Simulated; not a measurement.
# C4Mo8, PBE: a self-consistent calculation at fixed positions

Program: an electronic-structure code (development build), plane waves with its own PAW datasets. The cell is disordered. It was generated, and needn't be a real material.

## Input

Lengths are in Å, energies in eV and positions fractional. Keys for the starting density, mixing and convergence are left out.

```yaml
crystal:
  lattice:
    - [5.530579, -0.109264, -0.404244]
    - [1.272646, 5.46858, -0.319698]
    - [0.580102, 0.444333, 5.08845]
  atoms:
    - { symbol: C, position: [0.270892, 0.351669, 0.034157] }
    - { symbol: C, position: [0.849638, 0.246076, 0.387804] }
    - { symbol: C, position: [0.543913, 0.237965, 0.180375] }
    - { symbol: C, position: [0.855504, 0.856747, 0.323079] }
    - { symbol: Mo, position: [0.256743, 0.102592, 0.732115] }
    - { symbol: Mo, position: [0.546824, 0.688742, 0.465738] }
    - { symbol: Mo, position: [0.863321, 0.32572, 0.976468] }
    - { symbol: Mo, position: [0.514984, 0.71456, 0.966523] }
    - { symbol: Mo, position: [0.0471, 0.712751, 0.977174] }
    - { symbol: Mo, position: [0.02187, 0.521099, 0.530072] }
    - { symbol: Mo, position: [0.201337, 0.028731, 0.244975] }
    - { symbol: Mo, position: [0.734769, 0.012404, 0.68869] }
kpoints:
  mp_grid: { grid: [4, 4, 4], shift: [0.0, 0.5, 0.5] }
magnetization:
  spin_polarized: false
scf:
  occupations: { method: fermi_dirac }
  lower_state_search: "off"
hamiltonian:
  pseudopotentials: { kind: paw }
  xc: pbe
basis:
  ecutwfc: 420
```

## Result

- Free energy: -40638.2254 eV per cell, -3386.5188 eV per atom (its zero depends on the PAW datasets)
- Energy extrapolated to zero smearing: -40638.0672 eV per cell
- Valence electrons: 128
- k-points at the start of the run: 32
- Spin: not polarised

Electrons near each atom are the smooth valence density's integral over a sphere (radii in Å: C 1.06, Mo 1.40). The spheres may overlap, only waves up to 11 Å⁻¹ are summed, and the values aren't ionic charges.

| Atom | Electrons |
|---|---|
| C 1 | 3.90 |
| C 2 | 3.81 |
| C 3 | 3.57 |
| C 4 | 3.84 |
| Mo 5 | 13.16 |
| Mo 6 | 12.90 |
| Mo 7 | 13.28 |
| Mo 8 | 13.09 |
| Mo 9 | 13.21 |
| Mo 10 | 12.97 |
| Mo 11 | 13.22 |
| Mo 12 | 13.15 |

Long-wave Fourier components of the smooth valence density, as its integral over the cell times exp(-iG·r), in electrons:

| h k l | d, Å | Re | Im |
|---|---|---|---|
| 0 1 0 | 5.492 | 6.31 | 7.78 |
| 1 0 0 | 5.420 | 9.70 | 0.15 |
| 0 0 1 | 5.131 | 6.79 | 6.96 |
| 1 1 0 | 4.337 | -8.55 | -18.7 |
| 0 1 1 | 3.839 | -0.94 | 1.78 |
| 1 0 1 | 3.780 | -2.33 | -4.42 |
| 1 0 -1 | 3.675 | 7.12 | -3.84 |
| 0 1 -1 | 3.666 | -3.65 | -4.34 |
| 1 -1 0 | 3.508 | -4.18 | 3.80 |
| 1 1 1 | 3.413 | 3.62 | -10.3 |
| 1 1 -1 | 3.220 | 15.9 | 6.69 |
| 1 -1 -1 | 2.912 | 3.74 | -2.05 |
| 1 -1 1 | 2.881 | -11.3 | -10.9 |
| 0 2 0 | 2.746 | -4.80 | -13.7 |

This state isn't known to be the ground state.
